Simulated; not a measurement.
# Pd2Se4Cs4, r2SCAN: a self-consistent calculation at fixed positions

Program: an electronic-structure code (development build), plane waves with its own PAW datasets. The cell is a known structure type with other elements put in, at an estimated volume. It was generated, and needn't be a real material.

## Input

Lengths are in Å, energies in eV and positions fractional. Keys for the starting density, mixing and convergence are left out.

```yaml
crystal:
  lattice:
    - [0.0, 0.0, 6.755519]
    - [7.670203, 0.0, 0.0]
    - [3.835101, 7.238129, -3.37776]
  atoms:
    - { symbol: Pd, position: [0.25, 0.0, 0.0] }
    - { symbol: Pd, position: [0.75, 0.0, 0.0] }
    - { symbol: Se, position: [0.90209, 0.27841, 0.80418] }
    - { symbol: Se, position: [0.09791, 0.72159, 0.19582] }
    - { symbol: Se, position: [0.59791, 0.08259, 0.19582] }
    - { symbol: Se, position: [0.40209, 0.91741, 0.80418] }
    - { symbol: Cs, position: [0.14886, 0.19093, 0.29772] }
    - { symbol: Cs, position: [0.85114, 0.80907, 0.70228] }
    - { symbol: Cs, position: [0.35114, 0.48865, 0.70228] }
    - { symbol: Cs, position: [0.64886, 0.51135, 0.29772] }
kpoints:
  mp_grid: { grid: [3, 3, 3], shift: [0.0, 0.0, 0.0] }
magnetization:
  spin_polarized: false
scf:
  occupations: { method: methfessel_paxton, width: 0.0642 }
  lower_state_search: "off"
hamiltonian:
  pseudopotentials: { kind: paw }
  xc: r2scan
basis:
  ecutwfc: 500
```

## Result

- Free energy: -58635.8983 eV per cell, -5863.5898 eV per atom (its zero depends on the PAW datasets)
- Energy extrapolated to zero smearing: -58635.8989 eV per cell
- Valence electrons: 136
- k-points at the start of the run: 8
- Spin: not polarised

Electrons near each atom are the smooth valence density's integral over a sphere (radii in Å: Pd 1.40, Se 1.40, Cs 1.40). The spheres may overlap, only waves up to 11 Å⁻¹ are summed, and the values aren't ionic charges.

| Atom | Electrons |
|---|---|
| Pd 1 | 17.16 |
| Pd 2 | 17.16 |
| Se 3 | 14.97 |
| Se 4 | 14.97 |
| Se 5 | 14.97 |
| Se 6 | 14.97 |
| Cs 7 | 6.69 |
| Cs 8 | 6.69 |
| Cs 9 | 6.69 |
| Cs 10 | 6.69 |

Long-wave Fourier components of the smooth valence density, as its integral over the cell times exp(-iG·r), in electrons:

| h k l | d, Å | Re | Im |
|---|---|---|---|
| 0 0 1 | 7.238 | 44.8 | 0.00 |
| 0 1 0 | 6.778 | 44.5 | 0.00 |
| 0 1 1 | 6.778 | 44.5 | 0.00 |
| 1 1 1 | 4.152 | 28.7 | 0.00 |
| 1 1 -1 | 4.152 | -28.7 | 0.00 |
| 1 -1 0 | 4.152 | -28.7 | 0.00 |
| 1 -1 -2 | 4.152 | 28.7 | 0.00 |
| 0 1 2 | 4.084 | 31.5 | 0.00 |
| 0 1 -1 | 4.084 | 31.5 | 0.00 |
| 0 2 1 | 3.835 | -12.8 | 0.00 |
| 0 0 2 | 3.619 | -25.2 | 0.00 |
| 0 2 0 | 3.389 | 16.9 | 0.00 |
| 0 2 2 | 3.389 | 16.9 | 0.00 |
| 2 0 -1 | 3.378 | 36.3 | 0.00 |

This state isn't known to be the ground state.
